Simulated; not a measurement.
# Cd2In4S8, a composed functional: a self-consistent calculation at fixed positions

Program: an electronic-structure code (development build), plane waves with its own PAW datasets. The cell is a slab in vacuum. It was generated, and needn't be a real material.

## Input

Lengths are in Å, energies in eV and positions fractional. Keys for the starting density, mixing and convergence are left out.

```yaml
crystal:
  lattice:
    - [7.632087, 0.0, 0.0]
    - [3.82915, 6.614005, 0.0]
    - [0.0, 0.0, 14.574226]
  atoms:
    - { symbol: Cd, position: [0.241071, 0.217334, 0.288716] }
    - { symbol: Cd, position: [0.565031, 0.572307, 0.399365] }
    - { symbol: In, position: [0.695739, 0.734298, 0.129047] }
    - { symbol: In, position: [0.888516, 0.885049, 0.346607] }
    - { symbol: In, position: [0.728623, 0.236347, 0.122906] }
    - { symbol: In, position: [0.236109, 0.731631, 0.136871] }
    - { symbol: S, position: [0.400243, 0.430812, 0.019379] }
    - { symbol: S, position: [0.88409, 0.88435, 0.039034] }
    - { symbol: S, position: [0.409305, 0.859188, 0.030303] }
    - { symbol: S, position: [0.595523, 0.022825, 0.236995] }
    - { symbol: S, position: [0.559429, 0.539378, 0.225834] }
    - { symbol: S, position: [0.063965, 0.031842, 0.238476] }
    - { symbol: S, position: [0.861769, 0.424841, 0.010877] }
    - { symbol: S, position: [0.06037, 0.578716, 0.236464] }
kpoints:
  mp_grid: { grid: [3, 3, 1], shift: [0.0, 0.0, 0.0] }
magnetization:
  spin_polarized: false
scf:
  occupations: { method: fermi_dirac, width: 0.0103 }
  lower_state_search: "off"
hamiltonian:
  pseudopotentials: { kind: paw }
  xc: { exchange: r2scan, correlation: pbesol }
basis:
  ecutwfc: 500
```

## Result

- Free energy: -46306.9796 eV per cell, -3307.6414 eV per atom (its zero depends on the PAW datasets)
- Energy extrapolated to zero smearing: -46306.9780 eV per cell
- Valence electrons: 140
- k-points at the start of the run: 5
- Spin: not polarised

Electrons near each atom are the smooth valence density's integral over a sphere (radii in Å: Cd 1.40, In 1.40, S 1.32). The spheres may overlap, only waves up to 11 Å⁻¹ are summed, and the values aren't ionic charges.

| Atom | Electrons |
|---|---|
| Cd 1 | 18.67 |
| Cd 2 | 18.55 |
| In 3 | 11.47 |
| In 4 | 11.33 |
| In 5 | 11.30 |
| In 6 | 11.46 |
| S 7 | 5.05 |
| S 8 | 5.23 |
| S 9 | 5.21 |
| S 10 | 5.45 |
| S 11 | 5.46 |
| S 12 | 5.40 |
| S 13 | 5.03 |
| S 14 | 5.37 |

Long-wave Fourier components of the smooth valence density, as its integral over the cell times exp(-iG·r), in electrons:

| h k l | d, Å | Re | Im |
|---|---|---|---|
| 0 0 1 | 14.574 | 23.7 | -94.9 |
| 0 0 2 | 7.287 | -17.6 | -7.90 |
| 1 1 0 | 6.616 | 10.5 | -6.26 |
| 0 1 0 | 6.614 | -7.06 | 13.8 |
| 1 0 0 | 6.605 | -12.0 | 9.45 |
| 1 1 1 | 6.025 | 1.67 | 3.69 |
| 1 1 -1 | 6.025 | 4.82 | 6.54 |
| 0 1 1 | 6.023 | 9.19 | 2.33 |
| 0 1 -1 | 6.023 | -1.36 | 4.34 |
| 1 0 1 | 6.016 | 4.19 | 8.23 |
| 1 0 -1 | 6.016 | 2.99 | -0.48 |
| 1 1 2 | 4.899 | 21.8 | -12.9 |
| 1 1 -2 | 4.899 | 11.1 | 1.67 |
| 0 1 2 | 4.897 | -6.25 | 7.73 |

This state isn't known to be the ground state.
